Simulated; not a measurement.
# YbS2Sm, RPBE: a self-consistent calculation at fixed positions

Program: an electronic-structure code (development build), plane waves with its own PAW datasets. The cell is a known structure type with other elements put in, at an estimated volume. It was generated, and needn't be a real material.

## Input

Lengths are in Å, energies in eV and positions fractional. Keys for the starting density, mixing and convergence are left out.

```yaml
crystal:
  lattice:
    - [1.895296, 3.282742, 0.0]
    - [-1.895296, 3.282742, 0.0]
    - [0.0, -2.188494, 7.192085]
  atoms:
    - { symbol: Yb, position: [0.5, 0.5, 0.5] }
    - { symbol: S, position: [0.2308, 0.2308, 0.6924] }
    - { symbol: S, position: [0.7692, 0.7692, 0.3076] }
    - { symbol: Sm, position: [0.0, 0.0, 0.0] }
kpoints:
  mp_grid: { grid: [6, 6, 3], shift: [0.5, 0.5, 0.0] }
magnetization:
  spin_polarized: false
scf:
  occupations: { method: cold, width: 0.0342 }
  lower_state_search: "off"
hamiltonian:
  pseudopotentials: { kind: paw }
  xc: rpbe
basis:
  ecutwfc: 420
```

## Result

- Free energy: -23875.3990 eV per cell, -5968.8498 eV per atom (its zero depends on the PAW datasets)
- Energy extrapolated to zero smearing: -23875.3989 eV per cell
- Valence electrons: 52
- k-points at the start of the run: 33
- Spin: not polarised

Electrons near each atom are the smooth valence density's integral over a sphere (radii in Å: Yb 1.40, S 1.32, Sm 1.40). The spheres may overlap, only waves up to 11 Å⁻¹ are summed, and the values aren't ionic charges.

| Atom | Electrons |
|---|---|
| Yb 1 | 22.33 |
| S 2 | 5.50 |
| S 3 | 5.50 |
| Sm 4 | 13.65 |

Long-wave Fourier components of the smooth valence density, as its integral over the cell times exp(-iG·r), in electrons:

| h k l | d, Å | Re | Im |
|---|---|---|---|
| 0 0 1 | 7.192 | -11.9 | 0.00 |
| 0 0 2 | 3.596 | 23.0 | 0.00 |
| 1 0 0 | 3.245 | -7.16 | 0.00 |
| 1 1 -1 | 3.245 | -7.16 | 0.00 |
| 0 1 0 | 3.245 | -7.16 | 0.00 |
| 1 0 -1 | 3.141 | 20.3 | 0.00 |
| 0 1 -1 | 3.141 | 20.3 | 0.00 |
| 1 1 0 | 3.141 | 20.3 | 0.00 |
| 1 0 1 | 2.804 | 28.1 | 0.00 |
| 1 1 -2 | 2.804 | 28.1 | 0.00 |
| 0 1 1 | 2.804 | 28.1 | 0.00 |
| 0 1 -2 | 2.613 | -5.22 | 0.00 |
| 1 0 -2 | 2.613 | -5.22 | 0.00 |
| 1 1 1 | 2.613 | -5.22 | 0.00 |

A later search on this cell and these settings reached a state 12 meV per atom lower, so the state above isn't the ground state.
